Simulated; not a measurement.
# Li2Sr2Dy2, r2SCAN +U: a self-consistent calculation at fixed positions

Program: an electronic-structure code (development build), plane waves with its own PAW datasets. The cell is a known structure type with other elements put in, at an estimated volume. It was generated, and needn't be a real material.

## Input

Lengths are in Å, energies in eV and positions fractional. Keys for the starting density, mixing and convergence are left out.

```yaml
crystal:
  lattice:
    - [2.78648141, 8.35944525, -5.86591418]
    - [5.57296384, 0.0, 0.0]
    - [-2.78648141, 2.78648243, 5.86591418]
  atoms:
    - { symbol: Li, position: [0.0, 0.0, 0.0] }
    - { symbol: Li, position: [0.5, 0.0, 0.5] }
    - { symbol: Sr, position: [0.375, 0.75, 0.875] }
    - { symbol: Sr, position: [0.875, 0.75, 0.375] }
    - { symbol: Dy, position: [0.25, 0.5, 0.25], spin: 5.0 }
    - { symbol: Dy, position: [0.75, 0.5, 0.75], spin: 5.0 }
kpoints:
  mp_grid: { grid: [2, 4, 3], shift: [0.0, 0.0, 0.0] }
magnetization:
  spin_polarized: true
scf:
  occupations: { method: fermi_dirac, width: 0.0503 }
  lower_state_search: full
hamiltonian:
  pseudopotentials: { kind: paw }
  xc: r2scan
  hubbard:
    projectors: all-electron-ortho-atomic
    sites: [{ species: Dy, l: f, u_eff: 5.06 }]
basis:
  ecutwfc: 500
```

## Result

- Free energy: -28752.4553 eV per cell, -4792.0759 eV per atom (its zero depends on the PAW datasets)
- Energy extrapolated to zero smearing: -28752.4313 eV per cell
- Valence electrons: 66
- k-points at the start of the run: 14 (the crystal's symmetry wasn't imposed)
- Spin: collinear
- Total spin moment of the cell: about 0.0 μB

Electrons near each atom are the smooth valence density's integral over a sphere (radii in Å: Li 1.40, Sr 1.40, Dy 1.40). The spheres may overlap, only waves up to 11 Å⁻¹ are summed, and the values aren't ionic charges. The spin moments are the program's own, from other spheres that don't overlap.

| Atom | Electrons | Spin moment, μB |
|---|---|---|
| Li 1 | 2.31 | -0.06 |
| Li 2 | 2.31 | 0.06 |
| Sr 3 | 7.90 | -0.02 |
| Sr 4 | 7.90 | 0.02 |
| Dy 5 | 17.80 | -4.10 |
| Dy 6 | 17.80 | 4.10 |

Long-wave Fourier components of the smooth valence density, as its integral over the cell times exp(-iG·r), in electrons:

| h k l | d, Å | Re | Im |
|---|---|---|---|
| 1 0 -1 | 5.866 | 24.1 | -0.03 |
| 1 0 1 | 5.034 | -28.0 | -13.9 |
| 0 1 0 | 5.034 | -28.0 | 13.9 |
| 2 0 0 | 5.034 | -28.0 | 13.9 |
| 1 1 -1 | 5.034 | -28.0 | -13.8 |
| 1 -1 1 | 3.941 | 21.7 | 0.05 |
| 2 1 0 | 3.941 | 21.7 | -0.01 |
| 1 1 1 | 3.271 | 40.7 | 0.05 |
| 0 1 -2 | 3.271 | 40.6 | 0.07 |
| 2 -1 0 | 3.271 | 40.7 | 0.03 |
| 3 1 -1 | 3.271 | 40.6 | -0.07 |
| 1 -1 -1 | 3.201 | -23.1 | 9.67 |
| 0 0 2 | 3.201 | -23.1 | 9.68 |
| 3 0 -1 | 3.201 | -23.0 | -9.65 |

This state isn't known to be the ground state. An open f shell has many self-consistent states, and a run often ends in a higher one.
